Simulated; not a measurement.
# Ag2S4Fe2, PBE: a self-consistent calculation at fixed positions

Program: an electronic-structure code (development build), plane waves with its own PAW datasets. The cell is strained, with displaced atoms. It was generated, and needn't be a real material.

## Input

Lengths are in Å, energies in eV and positions fractional. Keys for the starting density, mixing and convergence are left out.

```yaml
crystal:
  lattice:
    - [-0.025612, 5.637968, 0.019733]
    - [5.640855, -0.025612, -0.006852]
    - [2.813856, 2.788223, -5.371928]
  atoms:
    - { symbol: Ag, position: [0.99784, 0.976515, 0.994067] }
    - { symbol: Ag, position: [0.776818, 0.252912, 0.51065] }
    - { symbol: S, position: [0.368085, 0.391164, 0.77531] }
    - { symbol: S, position: [0.561666, 0.112253, 0.246788] }
    - { symbol: S, position: [0.901042, 0.775675, 0.75627] }
    - { symbol: S, position: [0.13988, 0.634929, 0.238073] }
    - { symbol: Fe, position: [0.402698, 0.489413, 0.001619] }
    - { symbol: Fe, position: [0.310566, 0.777202, 0.501645] }
kpoints:
  mp_grid: { grid: [4, 4, 4], shift: [0.5, 0.5, 0.5] }
magnetization:
  spin_polarized: false
scf:
  occupations: { method: fermi_dirac }
  lower_state_search: "off"
hamiltonian:
  pseudopotentials: { kind: paw }
  xc: pbe
total_charge: -2
basis:
  ecutwfc: 420
```

## Result

- Free energy: -27732.4757 eV per cell, -3466.5595 eV per atom (its zero depends on the PAW datasets)
- Energy extrapolated to zero smearing: -27732.3237 eV per cell
- Valence electrons: 96
- k-points at the start of the run: 32
- Spin: not polarised

Electrons near each atom are the smooth valence density's integral over a sphere (radii in Å: Ag 1.40, S 1.32, Fe 1.40). The spheres may overlap, only waves up to 11 Å⁻¹ are summed, and the values aren't ionic charges.

| Atom | Electrons |
|---|---|
| Ag 1 | 18.23 |
| Ag 2 | 18.10 |
| S 3 | 5.91 |
| S 4 | 5.70 |
| S 5 | 5.41 |
| S 6 | 5.63 |
| Fe 7 | 16.33 |
| Fe 8 | 16.24 |

Long-wave Fourier components of the smooth valence density, as its integral over the cell times exp(-iG·r), in electrons:

| h k l | d, Å | Re | Im |
|---|---|---|---|
| 0 0 1 | 5.378 | 1.38 | 1.68 |
| 1 0 0 | 5.008 | 1.57 | -7.32 |
| 0 1 1 | 5.000 | -1.17 | 1.28 |
| 0 1 0 | 4.991 | 1.82 | 1.17 |
| 1 0 1 | 4.979 | 4.82 | -8.55 |
| 1 -1 0 | 4.006 | -2.54 | 6.49 |
| 1 1 1 | 3.970 | -0.68 | 22.5 |
| 1 -1 -1 | 3.223 | 47.5 | -10.2 |
| 1 -1 1 | 3.203 | 48.9 | 9.94 |
| 1 1 0 | 3.199 | 43.3 | 11.8 |
| 1 1 2 | 3.189 | 46.0 | -11.0 |
| 1 0 -1 | 3.035 | 6.82 | -10.5 |
| 0 1 2 | 3.029 | 2.99 | -0.78 |
| 0 1 -1 | 3.023 | -1.04 | 3.71 |

This state isn't known to be the ground state.
